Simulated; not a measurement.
# Ba2CuBrO2, r2SCANh: a self-consistent calculation at fixed positions

Program: an electronic-structure code (development build), plane waves with its own PAW datasets. The cell is a known structure type with other elements put in, then strained and with its atoms displaced. It was generated, and needn't be a real material.

## Input

Lengths are in Å, energies in eV and positions fractional. Keys for the starting density, mixing and convergence are left out.

```yaml
crystal:
  lattice:
    - [2.164286, 3.725901, -0.000357]
    - [-2.180348, 3.735174, -0.003952]
    - [0.013384, -2.492581, 9.668098]
  atoms:
    - { symbol: Ba, position: [0.238186, 0.228685, 0.750694] }
    - { symbol: Ba, position: [0.746184, 0.726871, 0.230827] }
    - { symbol: Cu, position: [0.494397, 0.526941, 0.509153], spin: 1.0 }
    - { symbol: Br, position: [0.075399, 0.96961, 0.009895] }
    - { symbol: O, position: [0.433842, 0.436205, 0.323536] }
    - { symbol: O, position: [0.59106, 0.537543, 0.685701] }
kpoints:
  mp_grid: { grid: [3, 3, 1], shift: [0, 0, 0] }
magnetization:
  spin_polarized: true
scf:
  occupations: { method: fermi_dirac }
hamiltonian:
  pseudopotentials: { kind: paw }
  xc: r2scanh
basis:
  ecutwfc: 500
```

## Result

The hybrid ran on the mesh above. Its free energy and density were then corrected to a 5×5×2 mesh, by adding the change that an r2SCAN run showed between the two meshes.

- Free energy: -22496.9401 eV per cell, -3749.4900 eV per atom (its zero depends on the PAW datasets)
- Valence electrons: 58
- k-points at the start of the run: 5
- Spin: collinear, with every site's spin moment under 0.01 μB

Electrons near each atom are the smooth valence density's integral over a sphere (radii in Å: Ba 1.40, Cu 1.40, Br 1.40, O 0.95). The spheres may overlap, only waves up to 11 Å⁻¹ are summed, and the values aren't ionic charges.

| Atom | Electrons |
|---|---|
| Ba 1 | 7.39 |
| Ba 2 | 7.38 |
| Cu 3 | 19.48 |
| Br 4 | 6.18 |
| O 5 | 5.68 |
| O 6 | 5.76 |

Long-wave Fourier components of the smooth valence density, as its integral over the cell times exp(-iG·r), in electrons:

| h k l | d, Å | Re | Im |
|---|---|---|---|
| 0 0 1 | 9.667 | -15.9 | 0.84 |
| 0 0 2 | 4.833 | 2.24 | -3.57 |
| 0 1 0 | 3.729 | -21.5 | 2.63 |
| 1 0 0 | 3.717 | -21.1 | -1.69 |
| 1 1 -1 | 3.701 | -22.4 | -0.09 |
| 0 1 -1 | 3.643 | 17.1 | -0.75 |
| 1 0 -1 | 3.627 | 18.1 | -0.41 |
| 1 1 0 | 3.612 | 17.2 | -4.89 |
| 0 1 1 | 3.336 | 27.4 | -1.31 |
| 1 0 1 | 3.330 | 25.7 | -1.19 |
| 1 1 -2 | 3.319 | 27.7 | -0.20 |
| 0 0 3 | 3.222 | -3.80 | 0.89 |
| 0 1 -2 | 3.159 | -9.13 | 2.30 |
| 1 0 -2 | 3.146 | -10.8 | -3.29 |

This state isn't known to be the ground state.
